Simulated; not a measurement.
# Pd4Sm4Pb2, PBE: a self-consistent calculation at fixed positions

Program: an electronic-structure code (development build), plane waves with its own PAW datasets. The cell matches entry 1532873 of the Crystallography Open Database, at 0.971 times its volume per atom.

## Input

Lengths are in Å, energies in eV and positions fractional. Keys for the starting density, mixing and convergence are left out.

```yaml
crystal:
  lattice:
    - [7.731119, 0.0, 0.0]
    - [0.0, 7.731119, 0.0]
    - [0.0, 0.0, 3.721004]
  atoms:
    - { symbol: Pd, position: [0.3745, 0.8745, 0.0] }
    - { symbol: Pd, position: [0.1255, 0.3745, 0.0] }
    - { symbol: Pd, position: [0.6255, 0.1255, 0.0] }
    - { symbol: Pd, position: [0.8745, 0.6255, 0.0] }
    - { symbol: Sm, position: [0.176, 0.676, 0.5] }
    - { symbol: Sm, position: [0.324, 0.176, 0.5] }
    - { symbol: Sm, position: [0.824, 0.324, 0.5] }
    - { symbol: Sm, position: [0.676, 0.824, 0.5] }
    - { symbol: Pb, position: [0.0, 0.0, 0.0] }
    - { symbol: Pb, position: [0.5, 0.5, 0.0] }
kpoints:
  mp_grid: { grid: [3, 3, 5], shift: [0.5, 0.5, 0.5] }
magnetization:
  spin_polarized: false
scf:
  occupations: { method: fermi_dirac }
  lower_state_search: "off"
hamiltonian:
  pseudopotentials: { kind: paw }
  xc: pbe
basis:
  ecutwfc: 420
```

## Result

- Free energy: -84672.1055 eV per cell, -8467.2106 eV per atom (its zero depends on the PAW datasets)
- Energy extrapolated to zero smearing: -84670.5554 eV per cell
- Valence electrons: 164
- k-points at the start of the run: 9
- Spin: not polarised

Electrons near each atom are the smooth valence density's integral over a sphere (radii in Å: Pd 1.40, Sm 1.40, Pb 1.40). The spheres may overlap, only waves up to 11 Å⁻¹ are summed, and the values aren't ionic charges.

| Atom | Electrons |
|---|---|
| Pd 1 | 17.40 |
| Pd 2 | 17.40 |
| Pd 3 | 17.40 |
| Pd 4 | 17.40 |
| Sm 5 | 13.79 |
| Sm 6 | 13.79 |
| Sm 7 | 13.79 |
| Sm 8 | 13.79 |
| Pb 9 | 12.13 |
| Pb 10 | 12.13 |

Long-wave Fourier components of the smooth valence density, as its integral over the cell times exp(-iG·r), in electrons:

| h k l | d, Å | Re | Im |
|---|---|---|---|
| 1 1 0 | 5.467 | -18.9 | 0.00 |
| 1 -1 0 | 5.467 | -18.9 | 0.00 |
| 0 2 0 | 3.866 | -7.16 | 0.00 |
| 2 0 0 | 3.866 | -7.16 | 0.00 |
| 0 0 1 | 3.721 | 30.6 | 0.00 |
| 1 2 0 | 3.458 | 8.45 | 0.00 |
| 1 -2 0 | 3.458 | -8.45 | 0.00 |
| 2 1 0 | 3.458 | -8.45 | 0.00 |
| 2 -1 0 | 3.458 | 8.45 | 0.00 |
| 1 1 1 | 3.076 | -1.11 | 0.00 |
| 1 1 -1 | 3.076 | -1.11 | 0.00 |
| 1 -1 1 | 3.076 | -1.11 | 0.00 |
| 1 -1 -1 | 3.076 | -1.11 | 0.00 |
| 2 2 0 | 2.733 | 24.8 | 0.00 |

This state isn't known to be the ground state.
